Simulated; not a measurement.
# MgCNi3, PBE: a self-consistent calculation at fixed positions

Program: an electronic-structure code (development build), plane waves with its own PAW datasets. The cell is disordered. It was generated, and needn't be a real material.

## Input

Lengths are in Å, energies in eV and positions fractional. Keys for the starting density, mixing and convergence are left out.

```yaml
crystal:
  lattice:
    - [3.685838, 0.388563, 0.173555]
    - [0.092432, 3.650819, -0.541477]
    - [-0.548291, 0.388651, 4.028718]
  atoms:
    - { symbol: Mg, position: [0.500338, 0.157258, 0.838992] }
    - { symbol: C, position: [0.804417, 0.544718, 0.384794] }
    - { symbol: Ni, position: [0.313403, 0.460325, 0.336445] }
    - { symbol: Ni, position: [0.923543, 0.61332, 0.887207] }
    - { symbol: Ni, position: [0.985227, 0.02197, 0.482672] }
kpoints:
  mp_grid: { grid: [5, 5, 5], shift: [0.0, 0.5, 0.5] }
magnetization:
  spin_polarized: false
scf:
  occupations: { method: fermi_dirac }
  lower_state_search: "off"
hamiltonian:
  pseudopotentials: { kind: paw }
  xc: pbe
basis:
  ecutwfc: 420
```

## Result

- Free energy: -19692.1570 eV per cell, -3938.4314 eV per atom (its zero depends on the PAW datasets)
- Energy extrapolated to zero smearing: -19692.0989 eV per cell
- Valence electrons: 68
- k-points at the start of the run: 63
- Spin: not polarised

Electrons near each atom are the smooth valence density's integral over a sphere (radii in Å: Mg 1.40, C 1.06, Ni 1.38). The spheres may overlap, only waves up to 11 Å⁻¹ are summed, and the values aren't ionic charges.

| Atom | Electrons |
|---|---|
| Mg 1 | 9.51 |
| C 2 | 3.91 |
| Ni 3 | 18.49 |
| Ni 4 | 18.02 |
| Ni 5 | 18.24 |

Long-wave Fourier components of the smooth valence density, as its integral over the cell times exp(-iG·r), in electrons:

| h k l | d, Å | Re | Im |
|---|---|---|---|
| 0 0 1 | 4.068 | -9.45 | 0.09 |
| 1 0 0 | 3.673 | 15.3 | -2.83 |
| 0 1 0 | 3.661 | -9.26 | -1.73 |
| 1 0 -1 | 2.829 | 7.26 | 3.88 |
| 0 1 -1 | 2.784 | -7.11 | -1.09 |
| 1 1 0 | 2.761 | -2.68 | 19.3 |
| 0 1 1 | 2.662 | -13.4 | 13.7 |
| 1 0 1 | 2.635 | -18.0 | 12.1 |
| 1 -1 0 | 2.453 | 11.1 | -5.91 |
| 1 1 -1 | 2.384 | -25.5 | 13.0 |
| 1 1 1 | 2.197 | -18.8 | -11.8 |
| 1 -1 -1 | 2.117 | -36.4 | -4.20 |
| 1 -1 1 | 2.084 | -1.01 | -28.2 |
| 0 0 2 | 2.034 | 4.63 | 28.6 |

This state isn't known to be the ground state.
